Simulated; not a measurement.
# HF2Na, PBE: a self-consistent calculation at fixed positions

Program: an electronic-structure code (development build), plane waves with its own PAW datasets. The cell matches entry 1541847 of the Crystallography Open Database, at 1.005 times its volume per atom.

## Input

Lengths are in Å, energies in eV and positions fractional. Keys for the starting density, mixing and convergence are left out.

```yaml
crystal:
  lattice:
    - [1.739922, 3.013631, 0.0]
    - [-1.739922, 3.013631, 0.0]
    - [0.0, -2.009084, 4.59104]
  atoms:
    - { symbol: H, position: [0.5, 0.5, 0.5] }
    - { symbol: F, position: [0.4176, 0.4176, 0.2528] }
    - { symbol: F, position: [0.5824, 0.5824, 0.7472] }
    - { symbol: Na, position: [0.0, 0.0, 0.0] }
kpoints:
  mp_grid: { grid: [6, 6, 4], shift: [0.5, 0.5, 0.5] }
magnetization:
  spin_polarized: false
scf:
  occupations: { method: fermi_dirac }
  lower_state_search: "off"
hamiltonian:
  pseudopotentials: { kind: paw }
  xc: pbe
basis:
  ecutwfc: 420
```

## Result

- Free energy: -3122.4654 eV per cell, -780.6164 eV per atom (its zero depends on the PAW datasets)
- Energy extrapolated to zero smearing: -3122.4654 eV per cell
- Valence electrons: 24
- k-points at the start of the run: 42
- Spin: not polarised

Electrons near each atom are the smooth valence density's integral over a sphere (radii in Å: H 0.66, F 0.96, Na 1.40). The spheres may overlap, only waves up to 11 Å⁻¹ are summed, and the values aren't ionic charges.

| Atom | Electrons |
|---|---|
| H 1 | 0.93 |
| F 2 | 6.79 |
| F 3 | 6.79 |
| Na 4 | 8.38 |

Long-wave Fourier components of the smooth valence density, as its integral over the cell times exp(-iG·r), in electrons:

| h k l | d, Å | Re | Im |
|---|---|---|---|
| 0 0 1 | 4.591 | 6.76 | 0.00 |
| 0 1 0 | 2.944 | -3.33 | 0.00 |
| 1 0 0 | 2.944 | -3.33 | 0.00 |
| 1 1 -1 | 2.944 | -3.33 | 0.00 |
| 1 1 0 | 2.761 | 12.2 | 0.00 |
| 0 1 -1 | 2.761 | 12.2 | 0.00 |
| 1 0 -1 | 2.761 | 12.2 | 0.00 |
| 0 0 2 | 2.296 | -3.04 | 0.00 |
| 0 1 1 | 2.268 | 1.81 | 0.00 |
| 1 0 1 | 2.268 | 1.81 | 0.00 |
| 1 1 -2 | 2.268 | 1.81 | 0.00 |
| 1 1 1 | 2.033 | 12.1 | 0.00 |
| 0 1 -2 | 2.033 | 12.1 | 0.00 |
| 1 0 -2 | 2.033 | 12.1 | 0.00 |

This state isn't known to be the ground state.
